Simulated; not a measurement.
# Ag2Ga2Se4, a composed functional: a self-consistent calculation at fixed positions

Program: an electronic-structure code (development build), plane waves with its own PAW datasets. The cell is a known structure type with other elements put in, then strained and with its atoms displaced. It was generated, and needn't be a real material.

## Input

Lengths are in Å, energies in eV and positions fractional. Keys for the starting density, mixing and convergence are left out.

```yaml
crystal:
  lattice:
    - [-0.004344, 6.015813, 0.022282]
    - [5.936976, -0.004344, -5.9e-05]
    - [2.966369, 2.985831, -5.394456]
  atoms:
    - { symbol: Ag, position: [0.008156, 0.000841, 0.991026] }
    - { symbol: Ag, position: [0.742392, 0.240676, 0.500998] }
    - { symbol: Ga, position: [0.494681, 0.49542, 0.995398] }
    - { symbol: Ga, position: [0.249137, 0.741681, 0.506689] }
    - { symbol: Se, position: [0.39513, 0.419907, 0.736519] }
    - { symbol: Se, position: [0.592046, 0.120362, 0.255829] }
    - { symbol: Se, position: [0.880117, 0.843737, 0.75311] }
    - { symbol: Se, position: [0.147651, 0.627779, 0.25528] }
kpoints:
  mp_grid: { grid: [4, 4, 4], shift: [0.0, 0.0, 0.0] }
magnetization:
  spin_polarized: false
scf:
  occupations: { method: fermi_dirac, width: 0.0207 }
  lower_state_search: "off"
hamiltonian:
  pseudopotentials: { kind: paw }
  xc: { exchange: r2scan, correlation: pbesol }
basis:
  ecutwfc: 500
```

## Result

- Free energy: -44756.5661 eV per cell, -5594.5708 eV per atom (its zero depends on the PAW datasets)
- Energy extrapolated to zero smearing: -44756.5661 eV per cell
- Valence electrons: 128
- k-points at the start of the run: 36
- Spin: not polarised

Electrons near each atom are the smooth valence density's integral over a sphere (radii in Å: Ag 1.40, Ga 1.40, Se 1.40). The spheres may overlap, only waves up to 11 Å⁻¹ are summed, and the values aren't ionic charges.

| Atom | Electrons |
|---|---|
| Ag 1 | 18.08 |
| Ag 2 | 18.12 |
| Ga 3 | 12.10 |
| Ga 4 | 12.17 |
| Se 5 | 15.25 |
| Se 6 | 15.19 |
| Se 7 | 15.19 |
| Se 8 | 15.16 |

Long-wave Fourier components of the smooth valence density, as the integral over the cell of the density times exp(-iG·r), in electrons:

| h k l | d, Å | Re | Im |
|---|---|---|---|
| 0 0 1 | 5.405 | -1.91 | 1.77 |
| 1 0 0 | 5.273 | 0.37 | 1.50 |
| 1 0 1 | 5.240 | 3.08 | -2.35 |
| 0 1 1 | 5.204 | 1.22 | 1.38 |
| 0 1 0 | 5.204 | 1.65 | -0.31 |
| 1 -1 0 | 4.229 | -0.19 | -1.62 |
| 1 1 1 | 4.223 | 0.35 | 1.60 |
| 1 -1 -1 | 3.339 | 45.9 | -47.7 |
| 1 1 0 | 3.336 | 47.8 | 46.8 |
| 1 -1 1 | 3.322 | 46.3 | 44.9 |
| 1 1 2 | 3.319 | 43.8 | -42.7 |
| 1 0 -1 | 3.102 | 8.71 | -6.50 |
| 1 0 2 | 3.081 | 4.61 | 7.32 |
| 0 1 2 | 3.081 | 6.54 | -5.60 |

This state isn't known to be the ground state.
